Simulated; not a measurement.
# Ti4Cl2Y2, PBE with on-site exact exchange: a self-consistent calculation at fixed positions

Program: an electronic-structure code (development build), plane waves with its own PAW datasets. The cell is a known structure type with other elements put in, at an estimated volume. It was generated, and needn't be a real material.

## Input

Lengths are in Å, energies in eV and positions fractional. Keys for the starting density, mixing and convergence are left out.

```yaml
crystal:
  lattice:
    - [1.80161879, 3.12049389, 0.0]
    - [-1.80161879, 3.12049389, 0.0]
    - [0.0, 0.0, 12.57204452]
  atoms:
    - { symbol: Ti, position: [0.33333, 0.33334, 0.099], spin: 1.0 }
    - { symbol: Ti, position: [0.66666, 0.66667, 0.599], spin: 1.0 }
    - { symbol: Ti, position: [0.33333, 0.33334, 0.401], spin: 1.0 }
    - { symbol: Ti, position: [0.66667, 0.66667, 0.901], spin: -1.0 }
    - { symbol: Cl, position: [0.0, 0.0, 0.0] }
    - { symbol: Cl, position: [0.0, 0.0, 0.5] }
    - { symbol: "Y", position: [0.66667, 0.66666, 0.25] }
    - { symbol: "Y", position: [0.33334, 0.33333, 0.75] }
kpoints:
  mp_grid: { grid: [6, 6, 2], shift: [0.0, 0.0, 0.0] }
magnetization:
  spin_polarized: true
scf:
  occupations: { method: fermi_dirac }
hamiltonian:
  pseudopotentials: { kind: paw }
  xc: pbe
  hubbard:
    projectors: all-electron-ortho-atomic
    sites: [{ species: Ti, l: d, exx: { coeff: 0.24 } }]
basis:
  ecutwfc: 420
```

## Result

- Free energy: -19834.5071 eV per cell, -2479.3134 eV per atom (its zero depends on the PAW datasets)
- Energy extrapolated to zero smearing: -19834.3338 eV per cell
- Valence electrons: 84
- k-points at the start of the run: 14
- Spin: collinear
- Total spin moment of the cell: about 0.0 μB

Electrons near each atom are the smooth valence density's integral over a sphere (radii in Å: Ti 1.40, Cl 1.28, Y 1.40). The spheres may overlap, only waves up to 11 Å⁻¹ are summed, and the values aren't ionic charges. The spin moments are the program's own, from other spheres that don't overlap.

| Atom | Electrons | Spin moment, μB |
|---|---|---|
| Ti 1 | 11.05 | 0.86 |
| Ti 2 | 11.06 | 1.03 |
| Ti 3 | 11.06 | -1.03 |
| Ti 4 | 11.05 | -0.86 |
| Cl 5 | 6.63 | 0.00 |
| Cl 6 | 6.63 | 0.00 |
| Y 7 | 9.34 | 0.02 |
| Y 8 | 9.34 | -0.02 |

Long-wave Fourier components of the smooth valence density, as its integral over the cell times exp(-iG·r), in electrons:

| h k l | d, Å | Re | Im |
|---|---|---|---|
| 0 0 2 | 6.286 | 6.83 | 0.00 |
| 0 0 4 | 3.143 | -5.39 | 0.00 |
| 0 1 0 | 3.120 | -13.4 | 0.00 |
| 1 0 0 | 3.120 | -13.4 | 0.00 |
| 1 1 0 | 3.120 | -13.4 | 0.00 |
| 1 1 1 | 3.029 | 5.60 | 0.00 |
| 1 1 -1 | 3.029 | -5.59 | 0.00 |
| 0 1 1 | 3.029 | -5.59 | 0.00 |
| 0 1 -1 | 3.029 | 5.60 | 0.00 |
| 1 0 1 | 3.029 | -5.59 | 0.00 |
| 1 0 -1 | 3.029 | 5.60 | 0.00 |
| 1 1 2 | 2.795 | 6.65 | 0.00 |
| 1 1 -2 | 2.795 | 6.70 | 0.00 |
| 0 1 2 | 2.795 | 6.70 | 0.00 |

This state isn't known to be the ground state.
